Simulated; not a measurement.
# InPd2Er, r2SCAN: a self-consistent calculation at fixed positions

Program: an electronic-structure code (development build), plane waves with its own PAW datasets. The cell is a known structure type with other elements put in, at an estimated volume. It was generated, and needn't be a real material.

## Input

Lengths are in Å, energies in eV and positions fractional. Keys for the starting density, mixing and convergence are left out.

```yaml
crystal:
  lattice:
    - [0.0, 3.305329, 3.305329]
    - [3.305329, 0.0, 3.305329]
    - [3.305329, 3.305329, 0.0]
  atoms:
    - { symbol: In, position: [0.5, 0.5, 0.5] }
    - { symbol: Pd, position: [0.25, 0.25, 0.25] }
    - { symbol: Pd, position: [0.75, 0.75, 0.75] }
    - { symbol: Er, position: [0.0, 0.0, 0.0] }
kpoints:
  mp_grid: { grid: [5, 5, 5], shift: [0.0, 0.0, 0.0] }
magnetization:
  spin_polarized: false
scf:
  occupations: { method: fermi_dirac }
  lower_state_search: standard
hamiltonian:
  pseudopotentials: { kind: paw }
  xc: r2scan
basis:
  ecutwfc: 500
```

## Result

- Free energy: -31683.0918 eV per cell, -7920.7730 eV per atom (its zero depends on the PAW datasets)
- Energy extrapolated to zero smearing: -31682.8763 eV per cell
- Valence electrons: 71
- k-points at the start of the run: 63 (the crystal's symmetry wasn't imposed)
- Spin: not polarised

Electrons near each atom are the smooth valence density's integral over a sphere (radii in Å: In 1.40, Pd 1.40, Er 1.40). The spheres may overlap, only waves up to 11 Å⁻¹ are summed, and the values aren't ionic charges.

| Atom | Electrons |
|---|---|
| In 1 | 11.61 |
| Pd 2 | 17.41 |
| Pd 3 | 17.41 |
| Er 4 | 20.15 |

Long-wave Fourier components of the smooth valence density, as its integral over the cell times exp(-iG·r), in electrons:

| h k l | d, Å | Re | Im |
|---|---|---|---|
| 0 0 1 | 3.817 | 7.55 | 0.00 |
| 0 1 0 | 3.817 | 7.55 | 0.00 |
| 1 0 0 | 3.817 | 7.55 | 0.00 |
| 1 1 1 | 3.817 | 7.55 | 0.00 |
| 0 1 1 | 3.305 | -1.51 | 0.00 |
| 1 0 1 | 3.305 | -1.51 | 0.00 |
| 1 1 0 | 3.305 | -1.51 | 0.00 |
| 0 1 -1 | 2.337 | 36.1 | 0.00 |
| 1 0 -1 | 2.337 | 36.1 | 0.00 |
| 1 1 2 | 2.337 | 36.1 | 0.00 |
| 1 2 1 | 2.337 | 36.1 | 0.00 |
| 1 -1 0 | 2.337 | 36.1 | 0.00 |
| 2 1 1 | 2.337 | 36.1 | 0.00 |
| 0 1 2 | 1.993 | 5.49 | 0.00 |

This state isn't known to be the ground state.
